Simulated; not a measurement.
# Te8Cu4Cl4, PBE: a self-consistent calculation at fixed positions

Program: an electronic-structure code (development build), plane waves with its own PAW datasets. The cell is a slab in vacuum. It was generated, and needn't be a real material.

## Input

Lengths are in Å, energies in eV and positions fractional. Keys for the starting density, mixing and convergence are left out.

```yaml
crystal:
  lattice:
    - [10.891966, 0.0, 0.0]
    - [0.031403, -4.901903, 0.0]
    - [0.0, 0.0, 19.499629]
  atoms:
    - { symbol: Te, position: [0.307502, 0.264162, 0.135892] }
    - { symbol: Te, position: [0.996581, 0.727946, 0.390816] }
    - { symbol: Te, position: [0.571167, 0.731219, 0.187381] }
    - { symbol: Te, position: [0.726528, 0.192576, 0.337329] }
    - { symbol: Cu, position: [0.178004, 0.661138, 0.189244] }
    - { symbol: Cu, position: [0.106604, 0.118375, 0.324675] }
    - { symbol: Cu, position: [0.683795, 0.378217, 0.129346] }
    - { symbol: Cu, position: [0.558031, 0.803689, 0.394868] }
    - { symbol: Te, position: [0.376346, 0.50565, 0.007723] }
    - { symbol: Te, position: [0.071594, 0.006741, 0.113782] }
    - { symbol: Te, position: [0.498452, 0.472632, 0.303916] }
    - { symbol: Te, position: [0.782235, 0.983948, 0.20744] }
    - { symbol: Cl, position: [0.02237, 0.35865, 0.239806] }
    - { symbol: Cl, position: [0.246862, 0.83956, 0.263272] }
    - { symbol: Cl, position: [0.839375, 0.659059, 0.078419] }
    - { symbol: Cl, position: [0.618783, 0.146454, 0.035587] }
kpoints:
  mp_grid: { grid: [2, 4, 1], shift: [0.0, 0.5, 0.0] }
magnetization:
  spin_polarized: false
scf:
  occupations: { method: gaussian, width: 0.0166 }
  lower_state_search: "off"
hamiltonian:
  pseudopotentials: { kind: paw }
  xc: pbe
basis:
  ecutwfc: 420
```

## Result

- Free energy: -86655.1605 eV per cell, -5415.9475 eV per atom (its zero depends on the PAW datasets)
- Energy extrapolated to zero smearing: -86655.1584 eV per cell
- Valence electrons: 232
- k-points at the start of the run: 4
- Spin: not polarised

Electrons near each atom are the smooth valence density's integral over a sphere (radii in Å: Te 1.40, Cu 1.40, Cl 1.28). The spheres may overlap, only waves up to 11 Å⁻¹ are summed, and the values aren't ionic charges.

| Atom | Electrons |
|---|---|
| Te 1 | 13.98 |
| Te 2 | 13.93 |
| Te 3 | 14.16 |
| Te 4 | 13.98 |
| Cu 5 | 19.24 |
| Cu 6 | 18.38 |
| Cu 7 | 18.62 |
| Cu 8 | 18.15 |
| Te 9 | 13.86 |
| Te 10 | 13.95 |
| Te 11 | 14.08 |
| Te 12 | 14.05 |
| Cl 13 | 6.21 |
| Cl 14 | 6.66 |
| Cl 15 | 6.14 |
| Cl 16 | 6.12 |

Long-wave Fourier components of the smooth valence density, as the integral over the cell of the density times exp(-iG·r), in electrons:

| h k l | d, Å | Re | Im |
|---|---|---|---|
| 0 0 1 | 19.500 | 31.9 | -169 |
| 1 0 0 | 10.892 | -11.9 | 3.22 |
| 0 0 2 | 9.750 | -48.0 | -18.4 |
| 1 0 1 | 9.509 | -5.92 | -10.8 |
| 1 0 -1 | 9.509 | -14.6 | -11.0 |
| 1 0 2 | 7.264 | -18.8 | 0.68 |
| 1 0 -2 | 7.264 | -5.72 | 1.45 |
| 0 0 3 | 6.500 | 4.83 | -28.1 |
| 1 0 3 | 5.582 | 6.15 | 1.63 |
| 1 0 -3 | 5.582 | -23.4 | -3.30 |
| 2 0 0 | 5.446 | 0.68 | -53.6 |
| 2 0 1 | 5.245 | -83.7 | 15.8 |
| 2 0 -1 | 5.245 | 18.2 | 7.38 |
| 0 1 0 | 4.902 | -3.18 | 7.62 |

This state isn't known to be the ground state.
